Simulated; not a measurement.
# In2Si2O7, r2SCAN with spin-orbit coupling: a self-consistent calculation at fixed positions

Program: an electronic-structure code (development build), plane waves with its own PAW datasets. The cell is strained, with displaced atoms. It was generated, and needn't be a real material.

## Input

Lengths are in Å, energies in eV and positions fractional. Keys for the starting density, mixing and convergence are left out.

```yaml
crystal:
  lattice:
    - [3.299928, 4.221602, 0.157694]
    - [3.230131, -4.167851, -0.070308]
    - [0.978276, -0.113015, -4.454123]
  atoms:
    - { symbol: In, position: [0.309329, 0.676744, 0.981071] }
    - { symbol: In, position: [0.708048, 0.328865, 0.018031] }
    - { symbol: Si, position: [0.249918, 0.234252, 0.591513] }
    - { symbol: Si, position: [0.773285, 0.787935, 0.412496] }
    - { symbol: O, position: [0.993306, 0.000125, 0.514239] }
    - { symbol: O, position: [0.373052, 0.375757, 0.288599] }
    - { symbol: O, position: [0.600066, 0.621045, 0.700508] }
    - { symbol: O, position: [0.390402, 0.061797, 0.803495] }
    - { symbol: O, position: [0.940823, 0.615891, 0.200095] }
    - { symbol: O, position: [0.6258, 0.912978, 0.236536] }
    - { symbol: O, position: [0.091356, 0.375642, 0.757722] }
kpoints:
  mp_grid: { grid: [4, 4, 4], shift: [0.5, 0.0, 0.5] }
magnetization:
  noncollinear: true
  spin_orbit: true
scf:
  occupations: { method: fermi_dirac }
hamiltonian:
  pseudopotentials: { kind: paw_fr }
  xc: r2scan
total_charge: -1
basis:
  ecutwfc: 500
```

## Result

- Free energy: -16455.2639 eV per cell, -1495.9331 eV per atom (its zero depends on the PAW datasets)
- Energy extrapolated to zero smearing: -16455.2332 eV per cell
- Valence electrons: 77
- k-points at the start of the run: 32
- Spin: spinor wavefunctions, with every site's spin moment under 0.01 μB

Electrons near each atom are the smooth valence density's integral over a sphere (radii in Å: In 1.40, Si 1.40, O 0.95). The spheres may overlap, only waves up to 11 Å⁻¹ are summed, and the values aren't ionic charges.

| Atom | Electrons |
|---|---|
| In 1 | 11.99 |
| In 2 | 11.77 |
| Si 3 | 8.73 |
| Si 4 | 8.97 |
| O 5 | 6.05 |
| O 6 | 6.10 |
| O 7 | 6.05 |
| O 8 | 5.99 |
| O 9 | 5.89 |
| O 10 | 6.14 |
| O 11 | 6.03 |

Long-wave Fourier components of the smooth valence density, as its integral over the cell times exp(-iG·r), in electrons:

| h k l | d, Å | Re | Im |
|---|---|---|---|
| 1 0 0 | 5.152 | -7.21 | -0.66 |
| 0 1 0 | 5.018 | -9.16 | 0.53 |
| 0 0 1 | 4.462 | 11.7 | 0.44 |
| 1 -1 0 | 4.190 | -0.93 | 2.50 |
| 0 1 1 | 3.704 | -6.69 | 0.80 |
| 1 0 1 | 3.613 | -0.22 | -0.82 |
| 1 1 0 | 3.197 | 0.72 | -0.09 |
| 1 0 -1 | 3.175 | -15.0 | 0.26 |
| 1 -1 -1 | 3.140 | -19.6 | -2.46 |
| 0 1 -1 | 3.057 | -13.0 | -0.10 |
| 1 -1 1 | 2.975 | -22.1 | -1.78 |
| 1 1 1 | 2.891 | 20.8 | 0.05 |
| 2 -1 0 | 2.586 | 7.43 | -1.49 |
| 2 0 0 | 2.576 | -0.99 | 0.70 |

This state isn't known to be the ground state.
